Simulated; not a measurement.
# Al2LuGe2, a composed functional: a self-consistent calculation at fixed positions

Program: an electronic-structure code (development build), plane waves with its own PAW datasets. The cell is a known structure type with other elements put in, at an estimated volume, with no exact symmetry. It was generated, and needn't be a real material.

## Input

Lengths are in Å, energies in eV and positions fractional. Keys for the starting density, mixing and convergence are left out.

```yaml
crystal:
  lattice:
    - [4.14834802, 0.00017186, 0.00045897]
    - [-2.07402489, 3.59283143, 0.00018096]
    - [0.0007289, 0.00075316, 6.59695354]
  atoms:
    - { symbol: Al, position: [0.314792, 0.694336, 0.612879] }
    - { symbol: Al, position: [0.684163, 0.318618, 0.362859] }
    - { symbol: Lu, position: [0.956449, 0.982844, 0.005738] }
    - { symbol: Ge, position: [0.288496, 0.672107, 0.237462] }
    - { symbol: Ge, position: [0.679512, 0.32928, 0.748801] }
kpoints:
  mp_grid: { grid: [5, 5, 3], shift: [0.0, 0.0, 0.5] }
magnetization:
  spin_polarized: false
scf:
  occupations: { method: methfessel_paxton, width: 0.0293 }
  lower_state_search: "off"
hamiltonian:
  pseudopotentials: { kind: paw }
  xc: { exchange: pbe, correlation: pbe }
basis:
  ecutwfc: 420
```

## Result

- Free energy: -24398.5436 eV per cell, -4879.7087 eV per atom (its zero depends on the PAW datasets)
- Energy extrapolated to zero smearing: -24398.5436 eV per cell
- Valence electrons: 59
- k-points at the start of the run: 38
- Spin: not polarised

Electrons near each atom are the smooth valence density's integral over a sphere (radii in Å: Al 1.40, Lu 1.40, Ge 1.40). The spheres may overlap, only waves up to 11 Å⁻¹ are summed, and the values aren't ionic charges.

| Atom | Electrons |
|---|---|
| Al 1 | 2.21 |
| Al 2 | 2.26 |
| Lu 3 | 22.88 |
| Ge 4 | 13.37 |
| Ge 5 | 13.26 |

Long-wave Fourier components of the smooth valence density, as its integral over the cell times exp(-iG·r), in electrons:

| h k l | d, Å | Re | Im |
|---|---|---|---|
| 0 0 1 | 6.597 | 20.6 | -1.01 |
| 0 1 0 | 3.593 | 7.92 | 2.11 |
| 1 0 0 | 3.593 | 10.3 | 4.39 |
| 1 -1 0 | 3.592 | 3.03 | 1.56 |
| 0 0 2 | 3.299 | -2.41 | -3.09 |
| 1 0 1 | 3.156 | -0.65 | 1.51 |
| 0 1 1 | 3.156 | 34.4 | 1.93 |
| 1 -1 1 | 3.155 | 31.7 | 4.41 |
| 0 1 -1 | 3.155 | 0.60 | 3.26 |
| 1 -1 -1 | 3.155 | 3.21 | 2.55 |
| 1 0 -1 | 3.155 | 34.9 | 6.51 |
| 1 0 2 | 2.430 | 18.9 | 3.80 |
| 0 1 2 | 2.430 | 24.0 | 1.26 |
| 1 -1 2 | 2.430 | 26.9 | 3.70 |

This state isn't known to be the ground state.
